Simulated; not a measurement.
# Ge3Zr2K, a composed functional: a self-consistent calculation at fixed positions

Program: an electronic-structure code (development build), plane waves with its own PAW datasets. The cell is a crystal's, with a point defect. It was generated, and needn't be a real material.

## Input

Lengths are in Å, energies in eV and positions fractional. Keys for the starting density, mixing and convergence are left out.

```yaml
crystal:
  lattice:
    - [4.022073, -0.006394, 0.021407]
    - [2.023671, -8.045537, 0.000879]
    - [-0.021245, -0.004935, -3.970615]
  atoms:
    - { symbol: Ge, position: [0.757644, 0.48734, 0.743064] }
    - { symbol: Ge, position: [0.254159, 0.497406, 0.246979] }
    - { symbol: Zr, position: [0.103211, 0.785462, 0.735848] }
    - { symbol: Zr, position: [0.87765, 0.21529, 0.229876] }
    - { symbol: Ge, position: [0.44145, 0.108748, 0.771859] }
    - { symbol: K, position: [0.568366, 0.880342, 0.239723] }
kpoints:
  mp_grid: { grid: [5, 3, 5], shift: [0.0, 0.5, 0.0] }
magnetization:
  spin_polarized: false
scf:
  occupations: { method: methfessel_paxton, width: 0.038 }
  lower_state_search: "off"
hamiltonian:
  pseudopotentials: { kind: paw }
  xc: { exchange: rpw86, correlation: lda }
basis:
  ecutwfc: 420
```

## Result

- Free energy: -23195.1537 eV per cell, -3865.8589 eV per atom (its zero depends on the PAW datasets)
- Energy extrapolated to zero smearing: -23195.1537 eV per cell
- Valence electrons: 75
- k-points at the start of the run: 38
- Spin: not polarised

Electrons near each atom are the smooth valence density's integral over a sphere (radii in Å: Ge 1.40, Zr 1.40, K 1.40). The spheres may overlap, only waves up to 11 Å⁻¹ are summed, and the values aren't ionic charges.

| Atom | Electrons |
|---|---|
| Ge 1 | 12.88 |
| Ge 2 | 12.88 |
| Zr 3 | 9.98 |
| Zr 4 | 9.94 |
| Ge 5 | 13.08 |
| K 6 | 8.27 |

Long-wave Fourier components of the smooth valence density, as its integral over the cell times exp(-iG·r), in electrons:

| h k l | d, Å | Re | Im |
|---|---|---|---|
| 0 1 0 | 8.042 | -5.43 | -4.08 |
| 0 2 0 | 4.021 | 10.8 | -2.61 |
| 0 0 1 | 3.970 | 1.97 | 4.91 |
| 1 1 0 | 3.905 | -3.74 | 2.23 |
| 1 0 0 | 3.899 | -4.18 | -0.77 |
| 0 1 1 | 3.564 | -0.71 | 1.96 |
| 0 1 -1 | 3.557 | 4.17 | -6.22 |
| 1 2 0 | 3.222 | -14.4 | 3.49 |
| 1 -1 0 | 3.212 | -13.9 | -4.21 |
| 0 2 1 | 2.829 | 7.94 | -0.03 |
| 0 2 -1 | 2.822 | -8.18 | -3.03 |
| 1 1 -1 | 2.798 | -9.20 | 4.74 |
| 1 0 -1 | 2.797 | 5.05 | 3.13 |
| 1 1 1 | 2.771 | 6.62 | -4.31 |

This state isn't known to be the ground state.
